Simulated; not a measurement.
# NiV2Se4, BLYP: a self-consistent calculation at fixed positions

Program: an electronic-structure code (development build), plane waves with its own PAW datasets. The cell matches entry 4344328 of the Crystallography Open Database, at 0.977 times its volume per atom.

## Input

Lengths are in Å, energies in eV and positions fractional. Keys for the starting density, mixing and convergence are left out.

```yaml
crystal:
  lattice:
    - [0.0, 3.41026, 0.0]
    - [6.419168, -1.70513, 0.0]
    - [2.747745, 0.0, -5.439608]
  atoms:
    - { symbol: Ni, position: [0.0, 0.0, 0.0] }
    - { symbol: V, position: [0.7408, 0.4816, 0.3049] }
    - { symbol: V, position: [0.2592, 0.5184, 0.6951] }
    - { symbol: Se, position: [0.6375, 0.275, 0.027] }
    - { symbol: Se, position: [0.3625, 0.725, 0.973] }
    - { symbol: Se, position: [0.1108, 0.2216, 0.5512] }
    - { symbol: Se, position: [0.8892, 0.7784, 0.4488] }
kpoints:
  mp_grid: { grid: [6, 3, 4], shift: [0.5, 0.5, 0.0] }
magnetization:
  spin_polarized: false
scf:
  occupations: { method: fermi_dirac }
  lower_state_search: "off"
hamiltonian:
  pseudopotentials: { kind: paw }
  xc: blyp
basis:
  ecutwfc: 420
```

## Result

- Free energy: -33610.2806 eV per cell, -4801.4687 eV per atom (its zero depends on the PAW datasets)
- Energy extrapolated to zero smearing: -33610.1821 eV per cell
- Valence electrons: 108
- k-points at the start of the run: 36
- Spin: not polarised

Electrons near each atom are the smooth valence density's integral over a sphere (radii in Å: Ni 1.38, V 1.40, Se 1.40). The spheres may overlap, only waves up to 11 Å⁻¹ are summed, and the values aren't ionic charges.

| Atom | Electrons |
|---|---|
| Ni 1 | 17.70 |
| V 2 | 12.49 |
| V 3 | 12.49 |
| Se 4 | 15.20 |
| Se 5 | 15.20 |
| Se 6 | 15.33 |
| Se 7 | 15.33 |

Long-wave Fourier components of the smooth valence density, as its integral over the cell times exp(-iG·r), in electrons:

| h k l | d, Å | Re | Im |
|---|---|---|---|
| 0 1 0 | 5.730 | -5.31 | 0.00 |
| 0 0 1 | 5.440 | 9.81 | 0.00 |
| 0 1 1 | 5.321 | 16.3 | 0.00 |
| 0 1 -1 | 3.276 | 11.4 | 0.00 |
| 1 0 0 | 3.269 | 15.8 | 0.00 |
| 1 -1 0 | 3.269 | 15.8 | 0.00 |
| 0 2 1 | 3.198 | 14.6 | 0.00 |
| 0 1 2 | 3.046 | 7.51 | 0.00 |
| 1 0 1 | 2.976 | 7.03 | 0.00 |
| 1 -1 -1 | 2.976 | 7.03 | 0.00 |
| 0 2 0 | 2.865 | -10.9 | 0.00 |
| 0 0 2 | 2.720 | 36.6 | 0.00 |
| 0 2 2 | 2.660 | -35.9 | 0.00 |
| 1 0 -1 | 2.655 | -35.2 | 0.00 |

This state isn't known to be the ground state.
